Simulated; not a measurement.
# BaCl2, PBE: a self-consistent calculation at fixed positions

Program: an electronic-structure code (development build), plane waves with its own PAW datasets. The cell is disordered. It was generated, and needn't be a real material.

## Input

Lengths are in Å, energies in eV and positions fractional. Keys for the starting density, mixing and convergence are left out.

```yaml
crystal:
  lattice:
    - [4.593754, 0.211511, 0.578194]
    - [-0.636202, 4.814698, -0.124338]
    - [-0.753863, -0.265924, 4.916729]
  atoms:
    - { symbol: Ba, position: [0.000889, 0.693199, 0.983641] }
    - { symbol: Cl, position: [0.212883, 0.221497, 0.495962] }
    - { symbol: Cl, position: [0.509178, 0.769107, 0.487532] }
kpoints:
  mp_grid: { grid: [4, 4, 4], shift: [0.5, 0.5, 0.0] }
magnetization:
  spin_polarized: false
scf:
  occupations: { method: fermi_dirac }
  lower_state_search: "off"
hamiltonian:
  pseudopotentials: { kind: paw }
  xc: pbe
basis:
  ecutwfc: 420
```

## Result

- Free energy: -8113.7666 eV per cell, -2704.5889 eV per atom (its zero depends on the PAW datasets)
- Energy extrapolated to zero smearing: -8113.7664 eV per cell
- Valence electrons: 24
- k-points at the start of the run: 32
- Spin: not polarised

Electrons near each atom are the smooth valence density's integral over a sphere (radii in Å: Ba 1.40, Cl 1.28). The spheres may overlap, only waves up to 11 Å⁻¹ are summed, and the values aren't ionic charges.

| Atom | Electrons |
|---|---|
| Ba 1 | 7.25 |
| Cl 2 | 6.20 |
| Cl 3 | 6.22 |

Long-wave Fourier components of the smooth valence density, as the integral over the cell of the density times exp(-iG·r), in electrons:

| h k l | d, Å | Re | Im |
|---|---|---|---|
| 0 0 1 | 4.970 | -5.26 | 0.04 |
| 0 1 0 | 4.830 | -0.51 | 5.75 |
| 1 0 0 | 4.614 | 1.82 | -4.93 |
| 0 1 -1 | 3.575 | -2.65 | 4.43 |
| 1 -1 0 | 3.497 | 2.54 | 0.50 |
| 1 0 -1 | 3.441 | 7.49 | 2.98 |
| 0 1 1 | 3.362 | -2.81 | 3.66 |
| 1 0 1 | 3.325 | 7.02 | 4.30 |
| 1 1 0 | 3.196 | -5.57 | -1.76 |
| 1 -1 1 | 2.885 | -3.69 | -6.72 |
| 1 -1 -1 | 2.836 | -4.68 | -6.17 |
| 1 1 -1 | 2.771 | 2.88 | 7.11 |
| 1 1 1 | 2.613 | 1.59 | 6.29 |
| 0 0 2 | 2.485 | 7.06 | 0.96 |

This state isn't known to be the ground state.
